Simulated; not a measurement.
# AgO6TeBa2, r2SCAN: a self-consistent calculation at fixed positions

Program: an electronic-structure code (development build), plane waves with its own PAW datasets. The cell is a known structure type with other elements put in, then strained and with its atoms displaced. It was generated, and needn't be a real material.

## Input

Lengths are in Å, energies in eV and positions fractional. Keys for the starting density, mixing and convergence are left out.

```yaml
crystal:
  lattice:
    - [-0.002493, 5.783417, -0.007268]
    - [5.782334, -0.002493, -0.002924]
    - [2.892181, 2.89608, -4.474846]
  atoms:
    - { symbol: Ag, position: [0.007881, 0.014795, 0.987953] }
    - { symbol: O, position: [0.249751, 0.263197, 0.991546] }
    - { symbol: O, position: [0.254091, 0.745888, 0.016475] }
    - { symbol: O, position: [0.770546, 0.742825, 0.981571] }
    - { symbol: O, position: [0.729728, 0.228963, 0.998707] }
    - { symbol: Te, position: [0.522826, 0.506929, 0.014332] }
    - { symbol: O, position: [0.244748, 0.25634, 0.473555] }
    - { symbol: O, position: [0.718942, 0.729644, 0.560491] }
    - { symbol: Ba, position: [0.746074, 0.260343, 0.506509] }
    - { symbol: Ba, position: [0.230798, 0.725667, 0.543994] }
kpoints:
  mp_grid: { grid: [4, 4, 4], shift: [0.5, 0.0, 0.5] }
magnetization:
  spin_polarized: false
scf:
  occupations: { method: fermi_dirac, width: 0.0492 }
  lower_state_search: "off"
hamiltonian:
  pseudopotentials: { kind: paw }
  xc: r2scan
basis:
  ecutwfc: 500
```

## Result

- Free energy: -29940.9528 eV per cell, -2994.0953 eV per atom (its zero depends on the PAW datasets)
- Energy extrapolated to zero smearing: -29940.9430 eV per cell
- Valence electrons: 91
- k-points at the start of the run: 32
- Spin: not polarised

Electrons near each atom are the smooth valence density's integral over a sphere (radii in Å: Ag 1.40, O 0.95, Te 1.40, Ba 1.40). The spheres may overlap, only waves up to 11 Å⁻¹ are summed, and the values aren't ionic charges.

| Atom | Electrons |
|---|---|
| Ag 1 | 18.31 |
| O 2 | 5.63 |
| O 3 | 5.66 |
| O 4 | 5.80 |
| O 5 | 5.71 |
| Te 6 | 14.66 |
| O 7 | 5.65 |
| O 8 | 5.66 |
| Ba 9 | 7.34 |
| Ba 10 | 7.35 |

Long-wave Fourier components of the smooth valence density, as its integral over the cell times exp(-iG·r), in electrons:

| h k l | d, Å | Re | Im |
|---|---|---|---|
| 1 0 1 | 4.861 | 1.57 | 3.03 |
| 0 1 1 | 4.857 | 1.64 | 1.39 |
| 0 1 0 | 4.853 | 1.11 | -0.98 |
| 1 0 0 | 4.850 | 3.27 | 0.73 |
| 0 0 1 | 4.470 | 26.8 | 3.45 |
| 1 -1 0 | 4.091 | 25.8 | -0.22 |
| 1 1 1 | 4.087 | 25.3 | -2.27 |
| 1 1 2 | 3.020 | 19.2 | -4.57 |
| 1 -1 1 | 3.019 | 19.4 | 0.27 |
| 1 -1 -1 | 3.016 | 19.6 | -2.09 |
| 1 1 0 | 3.013 | 19.1 | -2.17 |
| 2 0 1 | 2.892 | 18.2 | -2.67 |
| 0 2 1 | 2.891 | 18.6 | -4.92 |
| 1 0 2 | 2.652 | 4.78 | 3.77 |

This state isn't known to be the ground state.
